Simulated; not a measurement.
# Lu2O6B2, LDA: a self-consistent calculation at fixed positions

Program: an electronic-structure code (development build), plane waves with its own PAW datasets. The cell is strained, with displaced atoms. It was generated, and needn't be a real material.

## Input

Lengths are in Å, energies in eV and positions fractional. Keys for the starting density, mixing and convergence are left out.

```yaml
crystal:
  lattice:
    - [2.548048, 4.244518, -0.052298]
    - [-2.357471, 4.134488, 0.1323]
    - [-2.623948, 1.392264, 5.402418]
  atoms:
    - { symbol: Lu, position: [0.994347, 0.023802, 0.988131] }
    - { symbol: Lu, position: [0.501106, 0.968439, 0.49845] }
    - { symbol: O, position: [0.003562, 0.736449, 0.764789] }
    - { symbol: O, position: [0.280115, 0.229163, 0.750477] }
    - { symbol: O, position: [0.526001, 0.515723, 0.74369] }
    - { symbol: O, position: [0.047991, 0.193705, 0.243306] }
    - { symbol: O, position: [0.774258, 0.751438, 0.252994] }
    - { symbol: O, position: [0.441119, 0.530723, 0.23473] }
    - { symbol: B, position: [0.244964, 0.474968, 0.77279] }
    - { symbol: B, position: [0.69627, 0.546671, 0.237424] }
kpoints:
  mp_grid: { grid: [5, 5, 4], shift: [0.0, 0.5, 0.5] }
magnetization:
  spin_polarized: false
scf:
  occupations: { method: fermi_dirac }
  lower_state_search: "off"
hamiltonian:
  pseudopotentials: { kind: paw }
  xc: lda
basis:
  ecutwfc: 420
```

## Result

- Free energy: -32629.5350 eV per cell, -3262.9535 eV per atom (its zero depends on the PAW datasets)
- Energy extrapolated to zero smearing: -32629.5350 eV per cell
- Valence electrons: 92
- k-points at the start of the run: 50
- Spin: not polarised

Electrons near each atom are the smooth valence density's integral over a sphere (radii in Å: Lu 1.40, O 0.95, B 1.15). The spheres may overlap, only waves up to 11 Å⁻¹ are summed, and the values aren't ionic charges.

| Atom | Electrons |
|---|---|
| Lu 1 | 23.24 |
| Lu 2 | 23.22 |
| O 3 | 6.03 |
| O 4 | 6.09 |
| O 5 | 5.91 |
| O 6 | 5.74 |
| O 7 | 5.99 |
| O 8 | 5.97 |
| B 9 | 6.88 |
| B 10 | 5.44 |

Long-wave Fourier components of the smooth valence density, as the integral over the cell of the density times exp(-iG·r), in electrons:

| h k l | d, Å | Re | Im |
|---|---|---|---|
| 0 0 1 | 5.285 | 1.39 | 1.42 |
| 1 0 0 | 4.102 | -0.46 | -2.02 |
| 0 1 1 | 4.082 | 1.25 | -7.20 |
| 1 1 0 | 4.025 | -0.22 | -5.34 |
| 1 0 -1 | 3.880 | 30.1 | -0.30 |
| 1 1 1 | 3.735 | 27.7 | 2.44 |
| 0 1 0 | 3.561 | 26.3 | 2.89 |
| 0 1 2 | 2.978 | 42.1 | 2.89 |
| 1 1 -1 | 2.847 | 41.6 | 1.14 |
| 1 0 1 | 2.839 | 40.8 | 0.35 |
| 0 0 2 | 2.642 | 4.96 | 2.31 |
| 1 0 -2 | 2.626 | 0.27 | -0.81 |
| 1 1 2 | 2.554 | -0.64 | -4.57 |
| 2 1 0 | 2.474 | 23.4 | 1.96 |

This state isn't known to be the ground state.
